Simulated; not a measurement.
# BMo7, r2SCAN: a self-consistent calculation at fixed positions

Program: an electronic-structure code (development build), plane waves with its own PAW datasets. The system is an isolated atom, molecule or cluster in a periodic box.

## Input

Lengths are in Å, energies in eV and positions fractional. Keys for the starting density, mixing and convergence are left out.

```yaml
crystal:
  lattice:
    - [16.086575, 0.0, 0.0]
    - [0.0, 15.050961, 0.0]
    - [0.0, 0.0, 16.363932]
  atoms:
    - { symbol: B, position: [0.497104304, 0.529388946, 0.509656909] }
    - { symbol: Mo, position: [0.596996945, 0.604450343, 0.425068703] }
    - { symbol: Mo, position: [0.629914836, 0.531426331, 0.581622213] }
    - { symbol: Mo, position: [0.454587586, 0.509442274, 0.363812476] }
    - { symbol: Mo, position: [0.560070394, 0.395549657, 0.453660455] }
    - { symbol: Mo, position: [0.500886968, 0.409180741, 0.615366613] }
    - { symbol: Mo, position: [0.370085164, 0.436698745, 0.502974003] }
    - { symbol: Mo, position: [0.439291065, 0.591563682, 0.636187524] }
kpoints:
  mp_grid: { grid: [1, 1, 1], shift: [0.0, 0.0, 0.0] }
magnetization:
  spin_polarized: false
scf:
  occupations: { method: fermi_dirac }
  lower_state_search: "off"
hamiltonian:
  pseudopotentials: { kind: paw }
  xc: r2scan
basis:
  ecutwfc: 500
```

## Result

- Free energy: -34895.2400 eV per cell, -4361.9050 eV per atom (its zero depends on the PAW datasets)
- Energy extrapolated to zero smearing: -34894.8745 eV per cell
- Valence electrons: 101
- k-points at the start of the run: 1
- Spin: not polarised

Electrons near each atom are the smooth valence density's integral over a sphere (radii in Å: B 1.15, Mo 1.40). The spheres may overlap, only waves up to 11 Å⁻¹ are summed, and the values aren't ionic charges.

| Atom | Electrons |
|---|---|
| B 1 | 2.60 |
| Mo 2 | 12.27 |
| Mo 3 | 12.27 |
| Mo 4 | 12.29 |
| Mo 5 | 12.26 |
| Mo 6 | 12.32 |
| Mo 7 | 12.25 |
| Mo 8 | 12.18 |

Long-wave Fourier components of the smooth valence density, as its integral over the cell times exp(-iG·r), in electrons:

| h k l | d, Å | Re | Im |
|---|---|---|---|
| 0 0 1 | 16.364 | -82.1 | 6.06 |
| 1 0 0 | 16.087 | -85.1 | 3.95 |
| 0 1 0 | 15.051 | -86.9 | -1.23 |
| 1 0 1 | 11.472 | 69.5 | -9.37 |
| 1 0 -1 | 11.472 | 67.2 | 0.35 |
| 0 1 1 | 11.078 | 70.4 | -1.88 |
| 0 1 -1 | 11.078 | 70.5 | 7.82 |
| 1 1 0 | 10.991 | 68.7 | -0.85 |
| 1 -1 0 | 10.991 | 77.3 | -4.47 |
| 1 1 1 | 9.124 | -53.9 | 5.70 |
| 1 1 -1 | 9.124 | -53.9 | -5.52 |
| 1 -1 1 | 9.124 | -62.6 | 7.93 |
| 1 -1 -1 | 9.124 | -63.3 | 4.72 |
| 0 0 2 | 8.182 | 38.7 | -6.96 |

This state isn't known to be the ground state.
